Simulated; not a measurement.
# SnHgK2Se4, a composed functional: a self-consistent calculation at fixed positions

Program: an electronic-structure code (development build), plane waves with its own PAW datasets. The cell is strained, with displaced atoms. It was generated, and needn't be a real material.

## Input

Lengths are in Å, energies in eV and positions fractional. Keys for the starting density, mixing and convergence are left out.

```yaml
crystal:
  lattice:
    - [-4.134432, 3.986147, 3.405846]
    - [4.126179, -3.966129, 3.373025]
    - [3.975546, 3.807243, -3.382606]
  atoms:
    - { symbol: Sn, position: [0.506397, 0.512889, 0.010772] }
    - { symbol: Hg, position: [0.000642, 0.986538, 0.993537] }
    - { symbol: K, position: [0.493495, 0.005877, 0.507948] }
    - { symbol: K, position: [0.006518, 0.509738, 0.505335] }
    - { symbol: Se, position: [0.568681, 0.558555, 0.656347] }
    - { symbol: Se, position: [0.430405, 0.084773, 0.998091] }
    - { symbol: Se, position: [0.902927, 0.905813, 0.344262] }
    - { symbol: Se, position: [0.110338, 0.442925, 0.001828] }
kpoints:
  mp_grid: { grid: [4, 4, 3], shift: [0.5, 0.5, 0.0] }
magnetization:
  spin_polarized: false
scf:
  occupations: { method: methfessel_paxton, width: 0.2743 }
  lower_state_search: "off"
hamiltonian:
  pseudopotentials: { kind: paw }
  xc:
    exchange: { pbe: { weight: 1.0, kappa: 1.187, mu: 0.1984 } }
    correlation: { pbe: { weight: 1.0, beta: 0.0689 } }
basis:
  ecutwfc: 420
```

## Result

- Free energy: -44712.7946 eV per cell, -5589.0993 eV per atom (its zero depends on the PAW datasets)
- Energy extrapolated to zero smearing: -44712.7946 eV per cell
- Valence electrons: 116
- k-points at the start of the run: 24
- Spin: not polarised

Electrons near each atom are the smooth valence density's integral over a sphere (radii in Å: Sn 1.40, Hg 1.40, K 1.40, Se 1.40). The spheres may overlap, only waves up to 11 Å⁻¹ are summed, and the values aren't ionic charges.

| Atom | Electrons |
|---|---|
| Sn 1 | 12.45 |
| Hg 2 | 18.66 |
| K 3 | 7.84 |
| K 4 | 7.84 |
| Se 5 | 15.11 |
| Se 6 | 15.06 |
| Se 7 | 15.14 |
| Se 8 | 15.10 |

Long-wave Fourier components of the smooth valence density, as its integral over the cell times exp(-iG·r), in electrons:

| h k l | d, Å | Re | Im |
|---|---|---|---|
| 1 -1 0 | 5.729 | 27.5 | -1.81 |
| 0 0 1 | 5.504 | 26.6 | 0.57 |
| 1 0 -1 | 5.203 | 2.57 | -2.60 |
| 0 1 0 | 5.192 | 3.12 | 3.31 |
| 1 0 0 | 5.128 | 2.46 | -1.20 |
| 0 1 -1 | 5.099 | 2.99 | 1.62 |
| 1 -1 -1 | 4.048 | 8.49 | 1.14 |
| 1 -1 1 | 3.894 | 10.6 | -0.02 |
| 1 1 -1 | 3.389 | -12.4 | 0.24 |
| 2 -1 -1 | 3.222 | 7.85 | 28.7 |
| 1 -2 0 | 3.209 | 4.25 | -35.7 |
| 2 -1 0 | 3.164 | 7.51 | 33.8 |
| 1 -2 1 | 3.147 | 3.89 | -35.9 |
| 0 1 1 | 3.135 | 6.17 | -28.8 |

This state isn't known to be the ground state.
